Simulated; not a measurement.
# Ba3In2O6, a composed functional: a self-consistent calculation at fixed positions

Program: an electronic-structure code (development build), plane waves with its own PAW datasets. The cell is a known structure type with other elements put in, at an estimated volume, with no exact symmetry. It was generated, and needn't be a real material.

## Input

Lengths are in Å, energies in eV and positions fractional. Keys for the starting density, mixing and convergence are left out.

```yaml
crystal:
  lattice:
    - [0.00137877, 4.17971659, -0.01366056]
    - [4.16864569, 0.00137877, -0.00687895]
    - [2.10284238, 2.12595667, -10.82374999]
  atoms:
    - { symbol: Ba, position: [0.488522, 0.494541, 0.004751] }
    - { symbol: Ba, position: [0.262032, 0.28534, 0.356409] }
    - { symbol: Ba, position: [0.636905, 0.690244, 0.636642] }
    - { symbol: In, position: [0.08056, 0.121049, 0.80854] }
    - { symbol: In, position: [0.922645, 0.893274, 0.197361] }
    - { symbol: O, position: [0.624758, 0.027353, 0.810571] }
    - { symbol: O, position: [0.039101, 0.543047, 0.836269] }
    - { symbol: O, position: [0.488425, 0.855839, 0.173364] }
    - { symbol: O, position: [0.929934, 0.389275, 0.17061] }
    - { symbol: O, position: [0.226857, 0.21204, 0.599788] }
    - { symbol: O, position: [0.857774, 0.822159, 0.4033] }
kpoints:
  mp_grid: { grid: [5, 5, 2], shift: [0.5, 0.5, 0.0] }
magnetization:
  spin_polarized: false
scf:
  occupations: { method: fermi_dirac }
  lower_state_search: "off"
hamiltonian:
  pseudopotentials: { kind: paw }
  xc: { exchange: slater, correlation: lda }
total_charge: -2
basis:
  ecutwfc: 420
```

## Result

- Free energy: -31570.1043 eV per cell, -2870.0095 eV per atom (its zero depends on the PAW datasets)
- Energy extrapolated to zero smearing: -31570.0854 eV per cell
- Valence electrons: 94
- k-points at the start of the run: 26
- Spin: not polarised

Electrons near each atom are the smooth valence density's integral over a sphere (radii in Å: Ba 1.40, In 1.40, O 0.95). The spheres may overlap, only waves up to 11 Å⁻¹ are summed, and the values aren't ionic charges.

| Atom | Electrons |
|---|---|
| Ba 1 | 7.51 |
| Ba 2 | 7.52 |
| Ba 3 | 7.49 |
| In 4 | 12.28 |
| In 5 | 12.17 |
| O 6 | 5.71 |
| O 7 | 5.75 |
| O 8 | 5.73 |
| O 9 | 5.70 |
| O 10 | 5.58 |
| O 11 | 5.62 |

Long-wave Fourier components of the smooth valence density, as its integral over the cell times exp(-iG·r), in electrons:

| h k l | d, Å | Re | Im |
|---|---|---|---|
| 0 0 1 | 10.813 | 7.22 | -0.44 |
| 0 0 2 | 5.407 | -21.1 | -0.51 |
| 1 0 1 | 4.109 | 6.36 | 0.01 |
| 1 0 0 | 4.099 | 12.2 | 1.22 |
| 0 1 1 | 4.096 | 7.19 | -0.08 |
| 0 1 0 | 4.091 | 8.57 | -0.14 |
| 1 0 2 | 3.626 | -8.68 | 4.75 |
| 0 1 2 | 3.614 | -6.96 | 1.73 |
| 1 0 -1 | 3.606 | -5.16 | 4.48 |
| 0 0 3 | 3.604 | -19.0 | 0.10 |
| 0 1 -1 | 3.604 | -11.8 | 0.73 |
| 1 0 3 | 3.015 | -14.6 | -5.67 |
| 0 1 3 | 3.006 | -13.6 | -3.48 |
| 0 1 -2 | 2.997 | -16.2 | -1.56 |

This state isn't known to be the ground state.
